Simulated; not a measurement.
# C2O2N4H8, a composed functional: a self-consistent calculation at fixed positions

Program: an electronic-structure code (development build), plane waves with its own PAW datasets. The cell is strained, with displaced atoms. It was generated, and needn't be a real material.

## Input

Lengths are in Å, energies in eV and positions fractional. Keys for the starting density, mixing and convergence are left out.

```yaml
crystal:
  lattice:
    - [5.551135, 0.021716, -0.016166]
    - [0.021716, 5.557296, 0.022849]
    - [-0.013595, 0.019216, 4.605246]
  atoms:
    - { symbol: C, position: [0.997186, 0.503949, 0.323645] }
    - { symbol: C, position: [0.501015, 0.006218, 0.677894] }
    - { symbol: O, position: [0.999793, 0.50637, 0.598242] }
    - { symbol: O, position: [0.496465, 0.004437, 0.403178] }
    - { symbol: "N", position: [0.145478, 0.64142, 0.186205] }
    - { symbol: "N", position: [0.652455, 0.860178, 0.826599] }
    - { symbol: "N", position: [0.858336, 0.351431, 0.173506] }
    - { symbol: "N", position: [0.361042, 0.148813, 0.823048] }
    - { symbol: H, position: [0.259813, 0.757768, 0.281769] }
    - { symbol: H, position: [0.754207, 0.738771, 0.728209] }
    - { symbol: H, position: [0.746433, 0.246073, 0.291098] }
    - { symbol: H, position: [0.241653, 0.25653, 0.714449] }
    - { symbol: H, position: [0.141246, 0.635594, 0.956188] }
    - { symbol: H, position: [0.6438, 0.855171, 0.041322] }
    - { symbol: H, position: [0.857044, 0.357087, 0.958908] }
    - { symbol: H, position: [0.354741, 0.143278, 0.042274] }
kpoints:
  mp_grid: { grid: [3, 3, 4], shift: [0.5, 0.5, 0.0] }
magnetization:
  spin_polarized: false
scf:
  occupations: { method: methfessel_paxton, width: 0.048 }
  lower_state_search: "off"
hamiltonian:
  pseudopotentials: { kind: paw }
  xc: { exchange: r2scan, correlation: pbe }
basis:
  ecutwfc: 500
```

## Result

- Free energy: -3311.7409 eV per cell, -206.9838 eV per atom (its zero depends on the PAW datasets)
- Energy extrapolated to zero smearing: -3311.7409 eV per cell
- Valence electrons: 48
- k-points at the start of the run: 19
- Spin: not polarised

Electrons near each atom are the smooth valence density's integral over a sphere (radii in Å: C 1.06, O 0.95, N 1.02, H 0.66). The spheres may overlap, only waves up to 11 Å⁻¹ are summed, and the values aren't ionic charges.

| Atom | Electrons |
|---|---|
| C 1 | 5.73 |
| C 2 | 5.71 |
| O 3 | 6.03 |
| O 4 | 6.02 |
| N 5 | 5.73 |
| N 6 | 5.72 |
| N 7 | 5.70 |
| N 8 | 5.76 |
| H 9 | 0.95 |
| H 10 | 1.00 |
| H 11 | 0.95 |
| H 12 | 0.95 |
| H 13 | 0.87 |
| H 14 | 1.00 |
| H 15 | 1.00 |
| H 16 | 0.96 |

Long-wave Fourier components of the smooth valence density, as its integral over the cell times exp(-iG·r), in electrons:

| h k l | d, Å | Re | Im |
|---|---|---|---|
| 0 1 0 | 5.557 | -0.02 | -0.28 |
| 1 0 0 | 5.551 | 0.12 | 0.15 |
| 0 0 1 | 4.605 | -1.50 | -0.03 |
| 1 1 0 | 3.943 | -22.7 | 0.89 |
| 1 -1 0 | 3.912 | -22.5 | -0.36 |
| 0 1 1 | 3.560 | 0.19 | 6.48 |
| 1 0 -1 | 3.554 | 0.29 | 7.17 |
| 1 0 1 | 3.534 | -0.43 | -6.24 |
| 0 1 -1 | 3.531 | 0.06 | -6.91 |
| 1 1 1 | 2.998 | 5.46 | -9.78 |
| 1 -1 -1 | 2.996 | 6.09 | -9.01 |
| 1 1 -1 | 2.993 | 6.41 | 9.34 |
| 1 -1 1 | 2.967 | 6.53 | 10.1 |
| 0 2 0 | 2.779 | 6.71 | -0.79 |

This state isn't known to be the ground state.
